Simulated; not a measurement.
# Ba2Ir2Cl2, PBE: a self-consistent calculation at fixed positions

Program: an electronic-structure code (development build), plane waves with its own PAW datasets. The cell is a known structure type with other elements put in, at an estimated volume. It was generated, and needn't be a real material.

## Input

Lengths are in Å, energies in eV and positions fractional. Keys for the starting density, mixing and convergence are left out.

```yaml
crystal:
  lattice:
    - [4.632223, 0.0, 0.0]
    - [0.0, 4.632223, 0.0]
    - [0.0, 0.0, 7.568346]
  atoms:
    - { symbol: Ba, position: [0.0, 0.5, 0.215] }
    - { symbol: Ba, position: [0.5, 0.0, 0.785] }
    - { symbol: Ir, position: [0.0, 0.0, 0.0] }
    - { symbol: Ir, position: [0.5, 0.5, 0.0] }
    - { symbol: Cl, position: [0.0, 0.5, 0.65] }
    - { symbol: Cl, position: [0.5, 0.0, 0.35] }
kpoints:
  mp_grid: { grid: [4, 4, 3], shift: [0.5, 0.5, 0.0] }
magnetization:
  spin_polarized: false
scf:
  occupations: { method: gaussian, width: 0.0115 }
  lower_state_search: "off"
hamiltonian:
  pseudopotentials: { kind: paw }
  xc: pbe
basis:
  ecutwfc: 420
```

## Result

- Free energy: -37929.0017 eV per cell, -6321.5003 eV per atom (its zero depends on the PAW datasets)
- Energy extrapolated to zero smearing: -37929.0014 eV per cell
- Valence electrons: 68
- k-points at the start of the run: 6
- Spin: not polarised

Electrons near each atom are the smooth valence density's integral over a sphere (radii in Å: Ba 1.40, Ir 1.40, Cl 1.28). The spheres may overlap, only waves up to 11 Å⁻¹ are summed, and the values aren't ionic charges.

| Atom | Electrons |
|---|---|
| Ba 1 | 7.58 |
| Ba 2 | 7.58 |
| Ir 3 | 15.86 |
| Ir 4 | 15.86 |
| Cl 5 | 6.15 |
| Cl 6 | 6.15 |

Long-wave Fourier components of the smooth valence density, as its integral over the cell times exp(-iG·r), in electrons:

| h k l | d, Å | Re | Im |
|---|---|---|---|
| 0 0 1 | 7.568 | 27.3 | 0.00 |
| 0 1 1 | 3.951 | 0.00 | 2.32 |
| 0 1 -1 | 3.951 | 0.00 | -2.32 |
| 1 0 1 | 3.951 | 0.00 | -2.32 |
| 1 0 -1 | 3.951 | 0.00 | 2.32 |
| 0 0 2 | 3.784 | 12.4 | 0.00 |
| 1 1 0 | 3.276 | 5.76 | 0.00 |
| 1 -1 0 | 3.276 | 5.76 | 0.00 |
| 1 1 1 | 3.006 | 22.7 | 0.00 |
| 1 1 -1 | 3.006 | 22.7 | 0.00 |
| 1 -1 1 | 3.006 | 22.7 | 0.00 |
| 1 -1 -1 | 3.006 | 22.7 | 0.00 |
| 0 1 2 | 2.931 | 0.00 | 9.29 |
| 0 1 -2 | 2.931 | 0.00 | -9.29 |

This state isn't known to be the ground state.
